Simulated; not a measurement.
# Bi2Pd2, PBE0: a self-consistent calculation at fixed positions

Program: an electronic-structure code (development build), plane waves with its own PAW datasets. The cell is a known structure type with other elements put in, at an estimated volume. It was generated, and needn't be a real material.

## Input

Lengths are in Å, energies in eV and positions fractional. Keys for the starting density, mixing and convergence are left out.

```yaml
crystal:
  lattice:
    - [4.512304, 0.0, 0.0]
    - [0.0, 4.512304, 0.0]
    - [0.0, 0.0, 3.915572]
  atoms:
    - { symbol: Bi, position: [0.0, 0.0, 0.0] }
    - { symbol: Pd, position: [0.0, 0.5, 0.5] }
    - { symbol: Pd, position: [0.5, 0.0, 0.5] }
    - { symbol: Bi, position: [0.5, 0.5, 0.0] }
kpoints:
  mp_grid: { grid: [3, 3, 3], shift: [0, 0, 0] }
magnetization:
  spin_polarized: false
scf:
  occupations: { method: fermi_dirac }
hamiltonian:
  pseudopotentials: { kind: paw }
  xc: pbe0
basis:
  ecutwfc: 420
```

## Result

The hybrid ran on the mesh above. Its free energy and density were then corrected to a 4×4×5 mesh, by adding the change that a PBE run showed between the two meshes.

- Free energy: -38744.7324 eV per cell, -9686.1831 eV per atom (its zero depends on the PAW datasets)
- Valence electrons: 66
- k-points at the start of the run: 6
- Spin: not polarised

Electrons near each atom are the smooth valence density's integral over a sphere (radii in Å: Bi 1.40, Pd 1.40). The spheres may overlap, only waves up to 11 Å⁻¹ are summed, and the values aren't ionic charges.

| Atom | Electrons |
|---|---|
| Bi 1 | 12.86 |
| Pd 2 | 17.33 |
| Pd 3 | 17.33 |
| Bi 4 | 12.86 |

Long-wave Fourier components of the smooth valence density, as its integral over the cell times exp(-iG·r), in electrons:

| h k l | d, Å | Re | Im |
|---|---|---|---|
| 0 0 1 | 3.916 | -7.84 | 0.00 |
| 1 1 0 | 3.191 | -7.77 | 0.00 |
| 1 -1 0 | 3.191 | -7.77 | 0.00 |
| 1 1 1 | 2.474 | 31.9 | 0.00 |
| 1 1 -1 | 2.474 | 31.9 | 0.00 |
| 1 -1 1 | 2.474 | 31.9 | 0.00 |
| 1 -1 -1 | 2.474 | 31.9 | 0.00 |
| 0 2 0 | 2.256 | 28.4 | 0.00 |
| 2 0 0 | 2.256 | 28.4 | 0.00 |
| 0 0 2 | 1.958 | 22.8 | 0.00 |
| 0 2 1 | 1.955 | -5.93 | 0.00 |
| 0 2 -1 | 1.955 | -5.93 | 0.00 |
| 2 0 1 | 1.955 | -5.93 | 0.00 |
| 2 0 -1 | 1.955 | -5.93 | 0.00 |

This state isn't known to be the ground state.
